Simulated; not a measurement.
# IrO6Ba2Sr, PBE: a self-consistent calculation at fixed positions

Program: an electronic-structure code (development build), plane waves with its own PAW datasets. The cell is strained, with displaced atoms. It was generated, and needn't be a real material.

## Input

Lengths are in Å, energies in eV and positions fractional. Keys for the starting density, mixing and convergence are left out.

```yaml
crystal:
  lattice:
    - [5.822411, 0.003308, -0.157793]
    - [2.871738, 5.436344, -0.303412]
    - [2.740196, 1.582533, 4.90751]
  atoms:
    - { symbol: Ir, position: [0.486392, 0.473978, 0.498346] }
    - { symbol: O, position: [0.707531, 0.773918, 0.267931] }
    - { symbol: O, position: [0.243285, 0.739765, 0.72631] }
    - { symbol: O, position: [0.702996, 0.24529, 0.754491] }
    - { symbol: O, position: [0.312267, 0.270161, 0.724974] }
    - { symbol: O, position: [0.228984, 0.737914, 0.300911] }
    - { symbol: O, position: [0.725612, 0.234161, 0.277338] }
    - { symbol: Ba, position: [0.240209, 0.250403, 0.249502] }
    - { symbol: Ba, position: [0.767517, 0.728733, 0.754025] }
    - { symbol: Sr, position: [0.008043, 0.927224, 0.034748] }
kpoints:
  mp_grid: { grid: [4, 4, 4], shift: [0.5, 0.5, 0.0] }
magnetization:
  spin_polarized: false
scf:
  occupations: { method: cold, width: 0.0351 }
  lower_state_search: "off"
hamiltonian:
  pseudopotentials: { kind: paw }
  xc: pbe
basis:
  ecutwfc: 420
```

## Result

- Free energy: -30784.7644 eV per cell, -3078.4764 eV per atom (its zero depends on the PAW datasets)
- Energy extrapolated to zero smearing: -30784.7638 eV per cell
- Valence electrons: 83
- k-points at the start of the run: 32
- Spin: not polarised

Electrons near each atom are the smooth valence density's integral over a sphere (radii in Å: Ir 1.40, O 0.95, Ba 1.40, Sr 1.40). The spheres may overlap, only waves up to 11 Å⁻¹ are summed, and the values aren't ionic charges.

| Atom | Electrons |
|---|---|
| Ir 1 | 16.69 |
| O 2 | 5.62 |
| O 3 | 5.64 |
| O 4 | 5.58 |
| O 5 | 5.79 |
| O 6 | 5.69 |
| O 7 | 5.62 |
| Ba 8 | 7.33 |
| Ba 9 | 7.34 |
| Sr 10 | 8.74 |

Long-wave Fourier components of the smooth valence density, as its integral over the cell times exp(-iG·r), in electrons:

| h k l | d, Å | Re | Im |
|---|---|---|---|
| 0 1 0 | 5.248 | -7.66 | 1.14 |
| 0 0 1 | 5.041 | -11.0 | -1.50 |
| 1 0 0 | 4.888 | -10.0 | -1.43 |
| 1 1 1 | 4.703 | -11.2 | -1.83 |
| 1 1 0 | 4.423 | 18.0 | 12.1 |
| 0 1 1 | 4.234 | 17.9 | -0.16 |
| 1 0 1 | 4.233 | 18.2 | -0.01 |
| 0 1 -1 | 3.236 | 13.0 | 5.66 |
| 1 -1 0 | 3.083 | 11.7 | -4.74 |
| 1 0 -1 | 3.063 | 13.0 | 4.56 |
| 1 2 1 | 3.054 | 11.3 | 9.46 |
| 1 1 2 | 2.911 | 12.0 | 0.48 |
| 2 1 1 | 2.907 | 12.6 | 5.37 |
| 1 2 0 | 2.742 | -1.70 | -0.92 |

This state isn't known to be the ground state.
